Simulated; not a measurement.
# Au4Pb2P4, HSE06: a self-consistent calculation at fixed positions

Program: an electronic-structure code (development build), plane waves with its own PAW datasets. The cell matches entry 1510454 of the Crystallography Open Database, at 0.998 times its volume per atom.

## Input

Lengths are in Å, energies in eV and positions fractional. Keys for the starting density, mixing and convergence are left out.

```yaml
crystal:
  lattice:
    - [3.234036, 0.0, 0.0]
    - [1.617018, -5.681596, 0.0]
    - [0.0, 0.0, -11.210204]
  atoms:
    - { symbol: Au, position: [0.22403, 0.55194, 0.75] }
    - { symbol: Au, position: [0.77597, 0.44806, 0.25] }
    - { symbol: Au, position: [0.0, 0.0, 0.0] }
    - { symbol: Au, position: [0.0, 0.0, 0.5] }
    - { symbol: Pb, position: [0.47665, 0.0467, 0.75] }
    - { symbol: Pb, position: [0.52335, 0.9533, 0.25] }
    - { symbol: P, position: [0.20138, 0.59724, 0.95605] }
    - { symbol: P, position: [0.79862, 0.40276, 0.45605] }
    - { symbol: P, position: [0.79862, 0.40276, 0.04395] }
    - { symbol: P, position: [0.20138, 0.59724, 0.54395] }
kpoints:
  mp_grid: { grid: [4, 2, 1], shift: [0, 0, 0] }
magnetization:
  spin_polarized: false
scf:
  occupations: { method: fermi_dirac, width: 0.0235 }
hamiltonian:
  pseudopotentials: { kind: paw }
  xc: hse06
basis:
  ecutwfc: 420
```

## Result

The hybrid ran on the mesh above. Its free energy and density were then corrected to a 6×3×2 mesh, by adding the change that a PBE run showed between the two meshes.

- Free energy: -79455.1008 eV per cell, -7945.5101 eV per atom (its zero depends on the PAW datasets)
- Valence electrons: 124
- k-points at the start of the run: 6
- Spin: not polarised

Electrons near each atom are the smooth valence density's integral over a sphere (radii in Å: Au 1.40, Pb 1.40, P 1.39). The spheres may overlap, only waves up to 11 Å⁻¹ are summed, and the values aren't ionic charges.

| Atom | Electrons |
|---|---|
| Au 1 | 18.05 |
| Au 2 | 18.05 |
| Au 3 | 17.99 |
| Au 4 | 17.99 |
| Pb 5 | 11.94 |
| Pb 6 | 11.94 |
| P 7 | 5.07 |
| P 8 | 5.07 |
| P 9 | 5.07 |
| P 10 | 5.07 |

Long-wave Fourier components of the smooth valence density, as its integral over the cell times exp(-iG·r), in electrons:

| h k l | d, Å | Re | Im |
|---|---|---|---|
| 0 1 0 | 5.682 | 11.4 | 0.00 |
| 0 0 2 | 5.605 | -10.2 | 0.00 |
| 0 1 1 | 5.068 | -5.97 | 0.00 |
| 0 1 -1 | 5.068 | 5.97 | 0.00 |
| 0 1 2 | 3.990 | 29.9 | 0.00 |
| 0 1 -2 | 3.990 | 29.9 | 0.00 |
| 0 1 3 | 3.122 | 0.22 | 0.00 |
| 0 1 -3 | 3.122 | -0.22 | 0.00 |
| 1 0 0 | 3.111 | 15.1 | 0.00 |
| 1 1 0 | 3.111 | 15.1 | 0.00 |
| 1 0 1 | 2.997 | 27.0 | 0.00 |
| 1 0 -1 | 2.997 | -27.0 | 0.00 |
| 1 1 1 | 2.997 | -27.1 | 0.00 |
| 1 1 -1 | 2.997 | 27.1 | 0.00 |

This state isn't known to be the ground state.
